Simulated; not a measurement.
# Li8Al4Ca2, r2SCAN: a self-consistent calculation at fixed positions

Program: an electronic-structure code (development build), plane waves with its own PAW datasets. The cell is a known structure type with other elements put in, at an estimated volume. It was generated, and needn't be a real material.

## Input

Lengths are in Å, energies in eV and positions fractional. Keys for the starting density, mixing and convergence are left out.

```yaml
crystal:
  lattice:
    - [5.850549, 0.0, 0.0]
    - [0.0, 3.962178, 0.0]
    - [-1.463522, 0.0, 7.284513]
  atoms:
    - { symbol: Li, position: [0.6377, 0.25, 0.0746] }
    - { symbol: Li, position: [0.3623, 0.75, 0.9254] }
    - { symbol: Li, position: [0.1361, 0.25, 0.0713] }
    - { symbol: Li, position: [0.8639, 0.75, 0.9287] }
    - { symbol: Al, position: [0.3434, 0.25, 0.8882] }
    - { symbol: Al, position: [0.6566, 0.75, 0.1118] }
    - { symbol: Ca, position: [0.7309, 0.25, 0.4273] }
    - { symbol: Ca, position: [0.2691, 0.75, 0.5727] }
    - { symbol: Li, position: [0.5472, 0.25, 0.6968] }
    - { symbol: Li, position: [0.4528, 0.75, 0.3032] }
    - { symbol: Li, position: [0.0612, 0.25, 0.6934] }
    - { symbol: Li, position: [0.9388, 0.75, 0.3066] }
    - { symbol: Al, position: [0.8454, 0.25, 0.871] }
    - { symbol: Al, position: [0.1546, 0.75, 0.129] }
kpoints:
  mp_grid: { grid: [3, 5, 3], shift: [0.5, 0.0, 0.5] }
magnetization:
  spin_polarized: false
scf:
  occupations: { method: fermi_dirac }
  lower_state_search: "off"
hamiltonian:
  pseudopotentials: { kind: paw }
  xc: r2scan
basis:
  ecutwfc: 500
```

## Result

- Free energy: -7422.0239 eV per cell, -530.1446 eV per atom (its zero depends on the PAW datasets)
- Energy extrapolated to zero smearing: -7421.9286 eV per cell
- Valence electrons: 56
- k-points at the start of the run: 15
- Spin: not polarised

Electrons near each atom are the smooth valence density's integral over a sphere (radii in Å: Li 1.40, Al 1.40, Ca 1.40). The spheres may overlap, only waves up to 11 Å⁻¹ are summed, and the values aren't ionic charges.

| Atom | Electrons |
|---|---|
| Li 1 | 4.17 |
| Li 2 | 4.17 |
| Li 3 | 4.03 |
| Li 4 | 4.03 |
| Al 5 | 2.82 |
| Al 6 | 2.82 |
| Ca 7 | 8.71 |
| Ca 8 | 8.71 |
| Li 9 | 3.61 |
| Li 10 | 3.61 |
| Li 11 | 3.63 |
| Li 12 | 3.63 |
| Al 13 | 2.65 |
| Al 14 | 2.65 |

Long-wave Fourier components of the smooth valence density, as its integral over the cell times exp(-iG·r), in electrons:

| h k l | d, Å | Re | Im |
|---|---|---|---|
| 0 0 1 | 7.285 | -2.85 | 0.00 |
| 1 0 0 | 5.736 | -2.03 | 0.00 |
| 1 0 -1 | 5.012 | -5.50 | 0.00 |
| 1 0 1 | 4.129 | 7.82 | 0.00 |
| 0 0 2 | 3.642 | 6.59 | 0.00 |
| 0 1 1 | 3.481 | 1.18 | 0.00 |
| 0 1 -1 | 3.481 | -1.18 | 0.00 |
| 1 0 -2 | 3.392 | 8.86 | 0.00 |
| 1 1 0 | 3.260 | 11.4 | 0.00 |
| 1 -1 0 | 3.260 | -11.4 | 0.00 |
| 1 1 -1 | 3.108 | -10.6 | 0.00 |
| 1 -1 -1 | 3.108 | 10.6 | 0.00 |
| 2 0 -1 | 2.868 | 7.68 | 0.00 |
| 2 0 0 | 2.868 | -7.04 | 0.00 |

This state isn't known to be the ground state.
